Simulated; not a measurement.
# O6CeTiBa2, r2SCAN: a self-consistent calculation at fixed positions

Program: an electronic-structure code (development build), plane waves with its own PAW datasets. The cell is a known structure type with other elements put in, at an estimated volume. It was generated, and needn't be a real material.

## Input

Lengths are in Å, energies in eV and positions fractional. Keys for the starting density, mixing and convergence are left out.

```yaml
crystal:
  lattice:
    - [2.99525419, 2.98847178, 4.22112744]
    - [2.99525419, -2.98847178, 4.22112744]
    - [3.01500794, 2.98847178, -4.22112744]
  atoms:
    - { symbol: O, position: [0.292, 0.953, 0.193] }
    - { symbol: O, position: [0.24, 0.515, 0.807] }
    - { symbol: O, position: [0.708, 0.047, 0.807] }
    - { symbol: O, position: [0.76, 0.485, 0.193] }
    - { symbol: Ce, position: [0.0, 0.5, 0.5] }
    - { symbol: O, position: [0.276, 0.547, 0.271] }
    - { symbol: O, position: [0.724, 0.453, 0.729] }
    - { symbol: Ti, position: [0.5, 0.5, 0.0] }
    - { symbol: Ba, position: [0.7509, 0.9981, 0.2472] }
    - { symbol: Ba, position: [0.2491, 0.0019, 0.7528] }
kpoints:
  mp_grid: { grid: [4, 4, 4], shift: [0.5, 0.5, 0.0] }
magnetization:
  spin_polarized: true
scf:
  occupations: { method: fermi_dirac }
hamiltonian:
  pseudopotentials: { kind: paw }
  xc: r2scan
basis:
  ecutwfc: 500
```

## Result

- Free energy: -24452.3349 eV per cell, -2445.2335 eV per atom (its zero depends on the PAW datasets)
- Energy extrapolated to zero smearing: -24452.3347 eV per cell
- Valence electrons: 80
- k-points at the start of the run: 32 (the crystal's symmetry wasn't imposed)
- Spin: collinear, with every site's spin moment under 0.01 μB

Electrons near each atom are the smooth valence density's integral over a sphere (radii in Å: O 0.95, Ce 1.40, Ti 1.40, Ba 1.40). The spheres may overlap, only waves up to 11 Å⁻¹ are summed, and the values aren't ionic charges.

| Atom | Electrons |
|---|---|
| O 1 | 5.71 |
| O 2 | 5.71 |
| O 3 | 5.71 |
| O 4 | 5.71 |
| Ce 5 | 9.37 |
| O 6 | 5.71 |
| O 7 | 5.71 |
| Ti 8 | 12.22 |
| Ba 9 | 7.36 |
| Ba 10 | 7.36 |

Long-wave Fourier components of the smooth valence density, as its integral over the cell times exp(-iG·r), in electrons:

| h k l | d, Å | Re | Im |
|---|---|---|---|
| 0 0 1 | 4.902 | 8.06 | 0.00 |
| 1 1 0 | 4.891 | 7.04 | 0.00 |
| 1 0 0 | 4.878 | -5.43 | 0.00 |
| 0 1 -1 | 4.878 | -5.43 | 0.00 |
| 0 1 0 | 4.238 | -15.4 | 0.00 |
| 1 0 1 | 4.238 | -15.4 | 0.00 |
| 1 1 -1 | 4.221 | 14.9 | 0.00 |
| 1 1 1 | 3.005 | 9.12 | 0.00 |
| 1 0 -1 | 2.993 | -10.2 | 0.00 |
| 0 1 -2 | 2.993 | -10.2 | 0.00 |
| 1 -1 1 | 2.989 | 9.61 | 0.00 |
| 1 2 -1 | 2.988 | -10.7 | 0.00 |
| 2 1 0 | 2.988 | -10.7 | 0.00 |
| 0 1 1 | 2.560 | 1.97 | 0.00 |

This state isn't known to be the ground state. An open f shell has many self-consistent states, and a run often ends in a higher one.
